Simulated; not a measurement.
# H2Y2C, r2SCAN: a self-consistent calculation at fixed positions

Program: an electronic-structure code (development build), plane waves with its own PAW datasets. The cell matches entry 1531885 of the Crystallography Open Database, at 1.022 times its volume per atom.

## Input

Lengths are in Å, energies in eV and positions fractional. Keys for the starting density, mixing and convergence are left out.

```yaml
crystal:
  lattice:
    - [1.841206, 3.18906, 0.0]
    - [-1.841206, 3.18906, 0.0]
    - [0.0, 0.0, 6.041288]
  atoms:
    - { symbol: H, position: [0.3333, 0.3334, 0.607] }
    - { symbol: H, position: [0.6667, 0.6666, 0.393] }
    - { symbol: "Y", position: [0.3333, 0.3334, 0.2265] }
    - { symbol: "Y", position: [0.6667, 0.6666, 0.7735] }
    - { symbol: C, position: [0.0, 0.0, 0.0] }
kpoints:
  mp_grid: { grid: [6, 6, 3], shift: [0.0, 0.0, 0.5] }
magnetization:
  spin_polarized: false
scf:
  occupations: { method: fermi_dirac }
  lower_state_search: "off"
hamiltonian:
  pseudopotentials: { kind: paw }
  xc: r2scan
basis:
  ecutwfc: 500
```

## Result

- Free energy: -8006.4314 eV per cell, -1601.2863 eV per atom (its zero depends on the PAW datasets)
- Energy extrapolated to zero smearing: -8006.4259 eV per cell
- Valence electrons: 28
- k-points at the start of the run: 34
- Spin: not polarised

Electrons near each atom are the smooth valence density's integral over a sphere (radii in Å: H 0.66, Y 1.40, C 1.06). The spheres may overlap, only waves up to 11 Å⁻¹ are summed, and the values aren't ionic charges.

| Atom | Electrons |
|---|---|
| H 1 | 0.69 |
| H 2 | 0.69 |
| Y 3 | 8.90 |
| Y 4 | 8.90 |
| C 5 | 3.68 |

Long-wave Fourier components of the smooth valence density, as its integral over the cell times exp(-iG·r), in electrons:

| h k l | d, Å | Re | Im |
|---|---|---|---|
| 0 0 1 | 6.041 | 4.91 | 0.00 |
| 0 1 0 | 3.189 | -3.79 | 0.00 |
| 1 0 0 | 3.189 | -3.79 | 0.00 |
| 1 1 0 | 3.189 | -3.79 | 0.00 |
| 0 0 2 | 3.021 | -7.27 | 0.00 |
| 0 1 1 | 2.820 | -5.34 | 0.00 |
| 0 1 -1 | 2.820 | 9.81 | 0.00 |
| 1 0 1 | 2.820 | -5.34 | 0.00 |
| 1 0 -1 | 2.820 | 9.82 | 0.00 |
| 1 1 1 | 2.820 | 9.82 | 0.00 |
| 1 1 -1 | 2.820 | -5.34 | 0.00 |
| 0 1 2 | 2.193 | 1.89 | 0.00 |
| 0 1 -2 | 2.193 | 7.19 | 0.00 |
| 1 0 2 | 2.193 | 1.88 | 0.00 |

This state isn't known to be the ground state.
